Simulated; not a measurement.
# Fe4Er2, a composed functional: a self-consistent calculation at fixed positions

Program: an electronic-structure code (development build), plane waves with its own PAW datasets. The cell is a known structure type with other elements put in, at an estimated volume. It was generated, and needn't be a real material.

## Input

Lengths are in Å, energies in eV and positions fractional. Keys for the starting density, mixing and convergence are left out.

```yaml
crystal:
  lattice:
    - [-2.13749703, 3.3765357, 3.6653095]
    - [4.27499506, 0.0, 0.0]
    - [2.13749703, 3.3765357, -3.6653095]
  atoms:
    - { symbol: Fe, position: [0.2073, 0.1663, 0.8747] }
    - { symbol: Fe, position: [0.6253, 0.1663, 0.2927] }
    - { symbol: Fe, position: [0.7927, 0.8337, 0.1253] }
    - { symbol: Fe, position: [0.3747, 0.8337, 0.7073] }
    - { symbol: Er, position: [0.7781, 0.5281, 0.7219] }
    - { symbol: Er, position: [0.2219, 0.4719, 0.2781] }
kpoints:
  mp_grid: { grid: [4, 5, 4], shift: [0.0, 0.0, 0.0] }
magnetization:
  spin_polarized: false
scf:
  occupations: { method: fermi_dirac }
  lower_state_search: "off"
hamiltonian:
  pseudopotentials: { kind: paw }
  xc: { exchange: { slater: 0.6, pbe: 0.4 }, correlation: vwn5 }
basis:
  ecutwfc: 420
```

## Result

- Free energy: -41787.7939 eV per cell, -6964.6323 eV per atom (its zero depends on the PAW datasets)
- Energy extrapolated to zero smearing: -41787.1181 eV per cell
- Valence electrons: 108
- k-points at the start of the run: 27
- Spin: not polarised

Electrons near each atom are the smooth valence density's integral over a sphere (radii in Å: Fe 1.40, Er 1.40). The spheres may overlap, only waves up to 11 Å⁻¹ are summed, and the values aren't ionic charges.

| Atom | Electrons |
|---|---|
| Fe 1 | 15.64 |
| Fe 2 | 15.64 |
| Fe 3 | 15.64 |
| Fe 4 | 15.64 |
| Er 5 | 20.09 |
| Er 6 | 20.09 |

Long-wave Fourier components of the smooth valence density, as its integral over the cell times exp(-iG·r), in electrons:

| h k l | d, Å | Re | Im |
|---|---|---|---|
| 0 0 1 | 4.967 | 5.89 | 0.00 |
| 1 0 0 | 4.967 | -5.89 | 0.00 |
| 0 1 0 | 3.693 | -6.73 | 0.00 |
| 1 -1 -1 | 3.693 | -6.73 | 0.00 |
| 1 0 -1 | 3.665 | 5.50 | 0.00 |
| 1 0 1 | 3.377 | 11.3 | 0.00 |
| 1 1 0 | 2.573 | -18.2 | 0.00 |
| 2 -1 -1 | 2.573 | -18.2 | 0.00 |
| 0 1 -1 | 2.573 | 18.2 | 0.00 |
| 1 -1 -2 | 2.573 | 18.2 | 0.00 |
| 1 1 1 | 2.492 | 42.7 | 0.00 |
| 1 -1 1 | 2.492 | 42.7 | 0.00 |
| 2 -1 0 | 2.492 | 42.7 | 0.00 |
| 0 1 2 | 2.492 | 42.7 | 0.00 |

This state isn't known to be the ground state.
